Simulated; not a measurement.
# Ti2Pb2O6, r2SCAN: a self-consistent calculation at fixed positions

Program: an electronic-structure code (development build), plane waves with its own PAW datasets. The cell matches entry 1525905 of the Crystallography Open Database, at 0.962 times its volume per atom.

## Input

Lengths are in Å, energies in eV and positions fractional. Keys for the starting density, mixing and convergence are left out.

```yaml
crystal:
  lattice:
    - [3.85052605, 0.0, 0.0]
    - [0.0, 7.7010521, 0.0]
    - [0.0, 0.0, 4.09802771]
  atoms:
    - { symbol: Ti, position: [0.0, 0.0, 0.0337] }
    - { symbol: Ti, position: [0.0, 0.5, 0.0337] }
    - { symbol: Pb, position: [0.5, 0.25, 0.5] }
    - { symbol: Pb, position: [0.5, 0.75, 0.5] }
    - { symbol: O, position: [0.0, 0.0, 0.6088] }
    - { symbol: O, position: [0.0, 0.5, 0.6088] }
    - { symbol: O, position: [0.5, 0.0, 0.1123] }
    - { symbol: O, position: [0.5, 0.5, 0.1123] }
    - { symbol: O, position: [0.0, 0.25, 0.1123] }
    - { symbol: O, position: [0.0, 0.75, 0.1123] }
kpoints:
  mp_grid: { grid: [5, 3, 5], shift: [0.0, 0.0, 0.0] }
magnetization:
  spin_polarized: true
scf:
  occupations: { method: gaussian, width: 0.0113 }
hamiltonian:
  pseudopotentials: { kind: paw }
  xc: r2scan
basis:
  ecutwfc: 500
```

## Result

- Free energy: -32271.6472 eV per cell, -3227.1647 eV per atom (its zero depends on the PAW datasets)
- Energy extrapolated to zero smearing: -32271.6472 eV per cell
- Valence electrons: 88
- k-points at the start of the run: 18
- Spin: collinear, with every site's spin moment under 0.01 μB

Electrons near each atom are the smooth valence density's integral over a sphere (radii in Å: Ti 1.40, Pb 1.40, O 0.95). The spheres may overlap, only waves up to 11 Å⁻¹ are summed, and the values aren't ionic charges.

| Atom | Electrons |
|---|---|
| Ti 1 | 12.24 |
| Ti 2 | 12.24 |
| Pb 3 | 11.86 |
| Pb 4 | 11.86 |
| O 5 | 5.76 |
| O 6 | 5.76 |
| O 7 | 5.78 |
| O 8 | 5.78 |
| O 9 | 5.78 |
| O 10 | 5.78 |

Long-wave Fourier components of the smooth valence density, as its integral over the cell times exp(-iG·r), in electrons:

| h k l | d, Å | Re | Im |
|---|---|---|---|
| 0 0 1 | 4.098 | 5.73 | -10.5 |
| 0 2 0 | 3.850 | 8.65 | 0.00 |
| 1 0 0 | 3.850 | 8.65 | 0.00 |
| 0 2 1 | 2.806 | 20.5 | 2.58 |
| 0 2 -1 | 2.806 | 20.5 | -2.58 |
| 1 0 1 | 2.806 | 20.5 | 2.58 |
| 1 0 -1 | 2.806 | 20.5 | -2.58 |
| 1 2 0 | 2.723 | 18.2 | 0.00 |
| 1 -2 0 | 2.723 | 18.2 | 0.00 |
| 1 2 1 | 2.268 | -16.2 | 11.6 |
| 1 2 -1 | 2.268 | -16.2 | -11.6 |
| 1 -2 1 | 2.268 | -16.2 | 11.6 |
| 1 -2 -1 | 2.268 | -16.2 | -11.6 |
| 0 0 2 | 2.049 | 21.1 | -22.8 |

This state isn't known to be the ground state.
